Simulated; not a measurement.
# CeBiPbOYb3, PBE: a self-consistent calculation at fixed positions

Program: an electronic-structure code (development build), plane waves with its own PAW datasets. The cell is a stack of two films. It was generated, and needn't be a real material.

## Input

Lengths are in Å, energies in eV and positions fractional. Keys for the starting density, mixing and convergence are left out.

```yaml
crystal:
  lattice:
    - [4.821285, 0.070648, 0.05105]
    - [-0.070648, -4.871364, 0.081967]
    - [0.098711, -0.158492, 8.827354]
  atoms:
    - { symbol: Ce, position: [0.30272, 0.44043, 0.163786] }
    - { symbol: Bi, position: [0.823425, 0.879698, 0.177419] }
    - { symbol: Pb, position: [0.052166, 0.175373, 0.797756] }
    - { symbol: O, position: [0.588703, 0.688738, 0.526529] }
    - { symbol: Yb, position: [0.1055, 0.701751, 0.51853] }
    - { symbol: Yb, position: [0.58956, 0.740139, 0.786138] }
    - { symbol: Yb, position: [0.602134, 0.245714, 0.535281] }
kpoints:
  mp_grid: { grid: [4, 4, 2], shift: [0.0, 0.0, 0.0] }
magnetization:
  spin_polarized: true
scf:
  occupations: { method: fermi_dirac }
hamiltonian:
  pseudopotentials: { kind: paw }
  xc: pbe
basis:
  ecutwfc: 420
```

## Result

- Free energy: -72835.1472 eV per cell, -10405.0210 eV per atom (its zero depends on the PAW datasets)
- Energy extrapolated to zero smearing: -72834.8946 eV per cell
- Valence electrons: 119
- k-points at the start of the run: 20
- Spin: collinear
- Total spin moment of the cell: about 1.3 μB

Electrons near each atom are the smooth valence density's integral over a sphere (radii in Å: Ce 1.40, Bi 1.40, Pb 1.40, O 0.95, Yb 1.40). The spheres may overlap, only waves up to 11 Å⁻¹ are summed, and the values aren't ionic charges. The spin moments are the program's own, from other spheres that don't overlap.

| Atom | Electrons | Spin moment, μB |
|---|---|---|
| Ce 1 | 9.28 | 1.12 |
| Bi 2 | 12.92 | -0.03 |
| Pb 3 | 12.12 | 0.00 |
| O 4 | 5.67 | 0.00 |
| Yb 5 | 22.08 | -0.02 |
| Yb 6 | 22.07 | -0.02 |
| Yb 7 | 22.16 | -0.02 |

Long-wave Fourier components of the smooth valence density, as its integral over the cell times exp(-iG·r), in electrons:

| h k l | d, Å | Re | Im |
|---|---|---|---|
| 0 0 1 | 8.822 | -30.0 | 21.6 |
| 0 1 0 | 4.867 | -2.91 | 19.6 |
| 1 0 0 | 4.819 | -9.06 | 12.6 |
| 0 0 2 | 4.411 | 5.45 | -15.5 |
| 0 1 1 | 4.327 | 3.82 | 0.39 |
| 1 0 1 | 4.270 | -1.35 | -11.6 |
| 0 1 -1 | 4.200 | 12.8 | -1.58 |
| 1 0 -1 | 4.189 | 10.1 | 11.5 |
| 1 -1 0 | 3.477 | 7.13 | 6.75 |
| 1 1 0 | 3.375 | 5.33 | 16.2 |
| 0 1 2 | 3.327 | -12.6 | -5.11 |
| 1 0 2 | 3.291 | 4.15 | -6.61 |
| 1 -1 -1 | 3.244 | 39.1 | 26.3 |
| 1 -1 1 | 3.225 | 20.4 | 30.0 |

This state isn't known to be the ground state. An open f shell has many self-consistent states, and a run often ends in a higher one.
